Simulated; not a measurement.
# Yb2Be4, PBE: a self-consistent calculation at fixed positions

Program: an electronic-structure code (development build), plane waves with its own PAW datasets. The cell is a known structure type with other elements put in, then strained and with its atoms displaced. It was generated, and needn't be a real material.

## Input

Lengths are in Å, energies in eV and positions fractional. Keys for the starting density, mixing and convergence are left out.

```yaml
crystal:
  lattice:
    - [0.025102, 4.286662, 4.27652]
    - [4.283741, 0.024842, 4.27678]
    - [4.305372, 4.308552, 0.003211]
  atoms:
    - { symbol: Yb, position: [0.993797, 0.044895, 0.943046] }
    - { symbol: Yb, position: [0.196238, 0.264573, 0.317158] }
    - { symbol: Be, position: [0.66849, 0.606667, 0.628364] }
    - { symbol: Be, position: [0.128545, 0.604815, 0.646556] }
    - { symbol: Be, position: [0.682017, 0.60708, 0.116738] }
    - { symbol: Be, position: [0.625195, 0.051264, 0.672868] }
kpoints:
  mp_grid: { grid: [4, 4, 4], shift: [0.0, 0.0, 0.5] }
magnetization:
  spin_polarized: false
scf:
  occupations: { method: fermi_dirac }
  lower_state_search: "off"
hamiltonian:
  pseudopotentials: { kind: paw }
  xc: pbe
basis:
  ecutwfc: 420
```

## Result

- Free energy: -27955.4569 eV per cell, -4659.2428 eV per atom (its zero depends on the PAW datasets)
- Energy extrapolated to zero smearing: -27955.3179 eV per cell
- Valence electrons: 56
- k-points at the start of the run: 32
- Spin: not polarised

Electrons near each atom are the smooth valence density's integral over a sphere (radii in Å: Yb 1.40, Be 1.31). The spheres may overlap, only waves up to 11 Å⁻¹ are summed, and the values aren't ionic charges.

| Atom | Electrons |
|---|---|
| Yb 1 | 21.92 |
| Yb 2 | 21.91 |
| Be 3 | 1.24 |
| Be 4 | 1.20 |
| Be 5 | 1.20 |
| Be 6 | 1.21 |

Long-wave Fourier components of the smooth valence density, as its integral over the cell times exp(-iG·r), in electrons:

| h k l | d, Å | Re | Im |
|---|---|---|---|
| 1 1 1 | 4.963 | 22.1 | 20.5 |
| 0 0 1 | 4.958 | 9.36 | -9.16 |
| 0 1 0 | 4.925 | 15.8 | -23.9 |
| 1 0 0 | 4.925 | 25.9 | -16.1 |
| 1 0 1 | 4.285 | -1.57 | 9.17 |
| 0 1 1 | 4.282 | 2.24 | 11.0 |
| 1 1 0 | 4.275 | -1.05 | -9.52 |
| 1 1 2 | 3.046 | 28.3 | -1.73 |
| 2 1 1 | 3.027 | 32.5 | 5.27 |
| 1 2 1 | 3.026 | 32.2 | -7.38 |
| 0 1 -1 | 3.025 | 28.9 | -4.64 |
| 1 0 -1 | 3.024 | 27.6 | 6.32 |
| 1 -1 0 | 3.012 | 30.4 | 11.9 |
| 2 1 2 | 2.592 | 9.31 | -7.59 |

This state isn't known to be the ground state.
